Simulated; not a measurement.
# Rb4Ag2S8Ta2, PBE: a self-consistent calculation at fixed positions

Program: an electronic-structure code (development build), plane waves with its own PAW datasets. The cell is a slab in vacuum. It was generated, and needn't be a real material.

## Input

Lengths are in Å, energies in eV and positions fractional. Keys for the starting density, mixing and convergence are left out.

```yaml
crystal:
  lattice:
    - [7.36763, 0.0, 0.0]
    - [1.31576, -11.783251, 0.0]
    - [0.0, 0.0, 14.285322]
  atoms:
    - { symbol: Rb, position: [0.722516, 0.10274, 0.019976] }
    - { symbol: Rb, position: [0.52887, 0.328047, 0.26063] }
    - { symbol: Rb, position: [0.918578, 0.803607, 0.357791] }
    - { symbol: Rb, position: [0.162332, 0.580709, 0.113599] }
    - { symbol: Ag, position: [0.634313, 0.718162, 0.143221] }
    - { symbol: Ag, position: [0.033012, 0.190775, 0.233593] }
    - { symbol: S, position: [0.802301, 0.067582, 0.277678] }
    - { symbol: S, position: [0.319432, 0.106821, 0.140172] }
    - { symbol: S, position: [0.428037, 0.36591, 0.035086] }
    - { symbol: S, position: [0.942866, 0.331844, 0.103956] }
    - { symbol: S, position: [0.857373, 0.840129, 0.085353] }
    - { symbol: S, position: [0.339425, 0.811751, 0.234277] }
    - { symbol: S, position: [0.245575, 0.544666, 0.344883] }
    - { symbol: S, position: [0.709545, 0.563943, 0.272658] }
    - { symbol: Ta, position: [0.465025, 0.662353, 0.322732] }
    - { symbol: Ta, position: [0.200364, 0.235698, 0.049289] }
kpoints:
  mp_grid: { grid: [3, 2, 1], shift: [0.5, 0.0, 0.0] }
magnetization:
  spin_polarized: false
scf:
  occupations: { method: fermi_dirac }
  lower_state_search: "off"
hamiltonian:
  pseudopotentials: { kind: paw }
  xc: pbe
basis:
  ecutwfc: 420
```

## Result

- Free energy: -55337.9408 eV per cell, -3458.6213 eV per atom (its zero depends on the PAW datasets)
- Energy extrapolated to zero smearing: -55337.7098 eV per cell
- Valence electrons: 148
- k-points at the start of the run: 4
- Spin: not polarised

Electrons near each atom are the smooth valence density's integral over a sphere (radii in Å: Rb 1.40, Ag 1.40, S 1.32, Ta 1.40). The spheres may overlap, only waves up to 11 Å⁻¹ are summed, and the values aren't ionic charges.

| Atom | Electrons |
|---|---|
| Rb 1 | 7.44 |
| Rb 2 | 7.46 |
| Rb 3 | 7.43 |
| Rb 4 | 7.45 |
| Ag 5 | 18.00 |
| Ag 6 | 18.04 |
| S 7 | 5.10 |
| S 8 | 5.51 |
| S 9 | 5.25 |
| S 10 | 5.40 |
| S 11 | 5.08 |
| S 12 | 5.31 |
| S 13 | 5.34 |
| S 14 | 5.49 |
| Ta 15 | 11.47 |
| Ta 16 | 11.46 |

Long-wave Fourier components of the smooth valence density, as the integral over the cell of the density times exp(-iG·r), in electrons:

| h k l | d, Å | Re | Im |
|---|---|---|---|
| 0 0 1 | 14.285 | 43.5 | -105 |
| 0 1 0 | 11.783 | -6.55 | -2.52 |
| 0 1 1 | 9.090 | 9.94 | -11.8 |
| 0 1 -1 | 9.090 | -1.07 | -25.3 |
| 1 0 0 | 7.322 | -1.22 | 1.79 |
| 0 0 2 | 7.143 | -29.2 | -29.4 |
| 1 1 0 | 6.554 | -2.13 | -13.9 |
| 1 0 1 | 6.516 | 3.30 | 0.56 |
| 1 0 -1 | 6.516 | -1.70 | -1.14 |
| 0 1 2 | 6.108 | -6.01 | -11.8 |
| 0 1 -2 | 6.108 | 12.3 | -4.87 |
| 1 1 1 | 5.957 | -40.8 | -7.64 |
| 1 1 -1 | 5.957 | 1.72 | 0.98 |
| 1 -1 0 | 5.931 | 36.8 | 34.4 |

This state isn't known to be the ground state.
